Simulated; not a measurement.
# NSiF6, a composed functional: a self-consistent calculation at fixed positions

Program: an electronic-structure code (development build), plane waves with its own PAW datasets. The cell is a crystal's, with a point defect. It was generated, and needn't be a real material.

## Input

Lengths are in Å, energies in eV and positions fractional. Keys for the starting density, mixing and convergence are left out.

```yaml
crystal:
  lattice:
    - [2.853007, 5.049325, 0.053694]
    - [-2.880033, 5.064928, -0.007626]
    - [0.050845, 0.022054, 4.80028]
  atoms:
    - { symbol: "N", position: [0.667977, 0.670833, 0.665315] }
    - { symbol: Si, position: [0.997848, 0.008972, 0.014478] }
    - { symbol: F, position: [0.120369, 0.730251, 0.818369] }
    - { symbol: F, position: [0.132645, 0.139597, 0.828809] }
    - { symbol: F, position: [0.716962, 0.133439, 0.815603] }
    - { symbol: F, position: [0.854455, 0.273838, 0.224862] }
    - { symbol: F, position: [0.276021, 0.863208, 0.20465] }
    - { symbol: F, position: [0.848646, 0.887831, 0.179291] }
kpoints:
  mp_grid: { grid: [4, 4, 4], shift: [0.0, 0.0, 0.5] }
magnetization:
  spin_polarized: false
scf:
  occupations: { method: cold, width: 0.0188 }
  lower_state_search: "off"
hamiltonian:
  pseudopotentials: { kind: paw }
  xc: { exchange: { b88: 0.76, rpw86: 0.24 }, correlation: pbe }
basis:
  ecutwfc: 420
```

## Result

- Free energy: -5883.2490 eV per cell, -735.4061 eV per atom (its zero depends on the PAW datasets)
- Energy extrapolated to zero smearing: -5883.2488 eV per cell
- Valence electrons: 51
- k-points at the start of the run: 32
- Spin: not polarised

Electrons near each atom are the smooth valence density's integral over a sphere (radii in Å: N 1.02, Si 1.40, F 0.96). The spheres may overlap, only waves up to 11 Å⁻¹ are summed, and the values aren't ionic charges.

| Atom | Electrons |
|---|---|
| N 1 | 3.78 |
| Si 2 | 9.26 |
| F 3 | 6.68 |
| F 4 | 6.74 |
| F 5 | 6.65 |
| F 6 | 6.71 |
| F 7 | 6.69 |
| F 8 | 6.76 |

Long-wave Fourier components of the smooth valence density, as its integral over the cell times exp(-iG·r), in electrons:

| h k l | d, Å | Re | Im |
|---|---|---|---|
| 1 1 0 | 5.057 | 14.8 | -2.61 |
| 0 1 0 | 4.999 | 16.0 | 2.64 |
| 1 0 0 | 4.975 | 14.4 | 4.51 |
| 0 0 1 | 4.799 | 13.8 | 2.19 |
| 1 1 1 | 3.497 | 1.73 | -0.17 |
| 1 0 1 | 3.494 | 10.0 | -2.69 |
| 0 1 -1 | 3.486 | 5.78 | 1.04 |
| 1 1 -1 | 3.465 | 10.3 | 6.17 |
| 0 1 1 | 3.438 | 9.90 | -3.08 |
| 1 0 -1 | 3.415 | 3.78 | -0.76 |
| 1 2 0 | 2.913 | -3.04 | 0.66 |
| 2 1 0 | 2.899 | -4.22 | 0.59 |
| 1 -1 0 | 2.866 | -3.72 | 0.72 |
| 2 2 0 | 2.529 | -14.1 | 2.35 |

This state isn't known to be the ground state.
